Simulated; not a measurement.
# PrBr6LiRb2, PBE: a self-consistent calculation at fixed positions

Program: an electronic-structure code (development build), plane waves with its own PAW datasets. The cell is a known structure type with other elements put in, at an estimated volume. It was generated, and needn't be a real material.

## Input

Lengths are in Å, energies in eV and positions fractional. Keys for the starting density, mixing and convergence are left out.

```yaml
crystal:
  lattice:
    - [0.0, 7.72571379, 0.0]
    - [7.72571379, 0.0, 0.0]
    - [3.8628569, 3.8628569, -5.53513923]
  symmetry: { detect: false, time_reversal: true }
  atoms:
    - { symbol: Pr, position: [0.0, 0.0, 0.0], spin: 2.0 }
    - { symbol: Br, position: [0.2501, 0.2501, 0.4998] }
    - { symbol: Br, position: [0.7499, 0.7499, 0.5002] }
    - { symbol: Li, position: [0.5, 0.5, 0.0] }
    - { symbol: Br, position: [0.2507, 0.2507, 0.0] }
    - { symbol: Br, position: [0.2507, 0.7493, 0.0] }
    - { symbol: Br, position: [0.7493, 0.7493, 0.0] }
    - { symbol: Br, position: [0.7493, 0.2507, 0.0] }
    - { symbol: Rb, position: [0.75, 0.25, 0.5] }
    - { symbol: Rb, position: [0.25, 0.75, 0.5] }
kpoints:
  mp_grid: { grid: [3, 3, 3], shift: [0.0, 0.0, 0.5] }
magnetization:
  spin_polarized: true
scf:
  occupations: { method: gaussian, width: 0.0111 }
  lower_state_search: standard
hamiltonian:
  pseudopotentials: { kind: paw }
  xc: pbe
basis:
  ecutwfc: 420
```

## Result

- Free energy: -30390.4885 eV per cell, -3039.0488 eV per atom (its zero depends on the PAW datasets)
- Energy extrapolated to zero smearing: -30390.4885 eV per cell
- Valence electrons: 76
- k-points at the start of the run: 14
- Spin: collinear
- Total spin moment of the cell: about 2.0 μB

Electrons near each atom are the smooth valence density's integral over a sphere (radii in Å: Pr 1.40, Br 1.40, Li 1.40, Rb 1.40). The spheres may overlap, only waves up to 11 Å⁻¹ are summed, and the values aren't ionic charges. The spin moments are the program's own, from other spheres that don't overlap.

| Atom | Electrons | Spin moment, μB |
|---|---|---|
| Pr 1 | 10.55 | 1.97 |
| Br 2 | 6.14 | 0.00 |
| Br 3 | 6.14 | 0.00 |
| Li 4 | 2.52 | 0.00 |
| Br 5 | 6.15 | -0.01 |
| Br 6 | 6.15 | -0.01 |
| Br 7 | 6.15 | -0.01 |
| Br 8 | 6.15 | -0.01 |
| Rb 9 | 7.42 | 0.00 |
| Rb 10 | 7.42 | 0.00 |

Long-wave Fourier components of the smooth valence density, as its integral over the cell times exp(-iG·r), in electrons:

| h k l | d, Å | Re | Im |
|---|---|---|---|
| 0 1 1 | 6.335 | 7.75 | 0.00 |
| 1 0 1 | 6.335 | 7.75 | 0.00 |
| 0 1 0 | 6.335 | 7.75 | 0.00 |
| 1 0 0 | 6.335 | 7.75 | 0.00 |
| 0 0 1 | 5.535 | 9.46 | 0.00 |
| 1 1 1 | 5.463 | 9.42 | 0.00 |
| 1 -1 0 | 5.463 | 9.42 | 0.00 |
| 1 1 2 | 3.888 | 12.0 | 0.00 |
| 1 -1 1 | 3.888 | 12.0 | 0.00 |
| 1 -1 -1 | 3.888 | 12.0 | 0.00 |
| 1 1 0 | 3.888 | 12.0 | 0.00 |
| 0 2 1 | 3.863 | 11.9 | 0.00 |
| 2 0 1 | 3.863 | 11.9 | 0.00 |
| 0 1 2 | 3.330 | 4.50 | 0.00 |

This state isn't known to be the ground state. An open f shell has many self-consistent states, and a run often ends in a higher one.
